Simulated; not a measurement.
# NiO3Eu, r2SCAN with spin-orbit coupling: a self-consistent calculation at fixed positions

Program: an electronic-structure code (development build), plane waves with its own PAW datasets. The cell is a known structure type with other elements put in, at an estimated volume. It was generated, and needn't be a real material.

## Input

Lengths are in Å, energies in eV and positions fractional. Keys for the starting density, mixing and convergence are left out.

```yaml
crystal:
  lattice:
    - [3.891642, 0.0, 0.0]
    - [0.0, 3.891642, 0.0]
    - [0.0, 0.0, 3.891642]
  atoms:
    - { symbol: Ni, position: [0.5, 0.5, 0.5], spin: 2, spin_axis: [0.0, 0.0, 1.0] }
    - { symbol: O, position: [0.5, 0.5, 0.0] }
    - { symbol: O, position: [0.0, 0.5, 0.5] }
    - { symbol: O, position: [0.5, 0.0, 0.5] }
    - { symbol: Eu, position: [0.0, 0.0, 0.0], spin: 7, spin_axis: [0.0, 0.0, 1.0] }
kpoints:
  mp_grid: { grid: [5, 5, 5], shift: [0.5, 0.5, 0.5] }
magnetization:
  noncollinear: true
  spin_orbit: true
scf:
  occupations: { method: gaussian, width: 0.1008 }
hamiltonian:
  pseudopotentials: { kind: paw_fr }
  xc: r2scan
basis:
  ecutwfc: 500
```

## Result

- Free energy: -16313.8816 eV per cell, -3262.7763 eV per atom (its zero depends on the PAW datasets)
- Energy extrapolated to zero smearing: -16313.8737 eV per cell
- Valence electrons: 53
- k-points at the start of the run: 18
- Spin: spinor wavefunctions
- Total spin moment of the cell: about (0.0, 0.0, 7.0) μB

Electrons near each atom are the smooth valence density's integral over a sphere (radii in Å: Ni 1.38, O 0.95, Eu 1.40). The spheres may overlap, only waves up to 11 Å⁻¹ are summed, and the values aren't ionic charges. The spin moments are the program's own, under a smooth weight round each atom that overlaps its neighbours', so an atom can show some of a neighbour's spin and they needn't add up to the total.

| Atom | Electrons | Spin moment (x, y, z), μB |
|---|---|---|
| Ni 1 | 18.38 | 0.00, 0.00, 0.92 |
| O 2 | 5.67 | 0.00, 0.00, 0.00 |
| O 3 | 5.66 | 0.00, 0.00, -0.04 |
| O 4 | 5.66 | 0.00, 0.00, -0.04 |
| Eu 5 | 14.48 | 0.00, 0.00, 6.03 |

Long-wave Fourier components of the smooth valence density, as its integral over the cell times exp(-iG·r), in electrons:

| h k l | d, Å | Re | Im |
|---|---|---|---|
| 0 0 1 | 3.892 | -8.30 | 0.00 |
| 0 1 0 | 3.892 | -8.32 | 0.00 |
| 1 0 0 | 3.892 | -8.32 | 0.00 |
| 0 1 1 | 2.752 | 17.4 | 0.00 |
| 0 1 -1 | 2.752 | 17.4 | 0.00 |
| 1 0 1 | 2.752 | 17.4 | 0.00 |
| 1 0 -1 | 2.752 | 17.4 | 0.00 |
| 1 1 0 | 2.752 | 17.4 | 0.00 |
| 1 -1 0 | 2.752 | 17.4 | 0.00 |
| 1 1 1 | 2.247 | 6.14 | 0.00 |
| 1 1 -1 | 2.247 | 6.14 | 0.00 |
| 1 -1 1 | 2.247 | 6.14 | 0.00 |
| 1 -1 -1 | 2.247 | 6.14 | 0.00 |
| 0 0 2 | 1.946 | 24.5 | 0.00 |

This state isn't known to be the ground state.
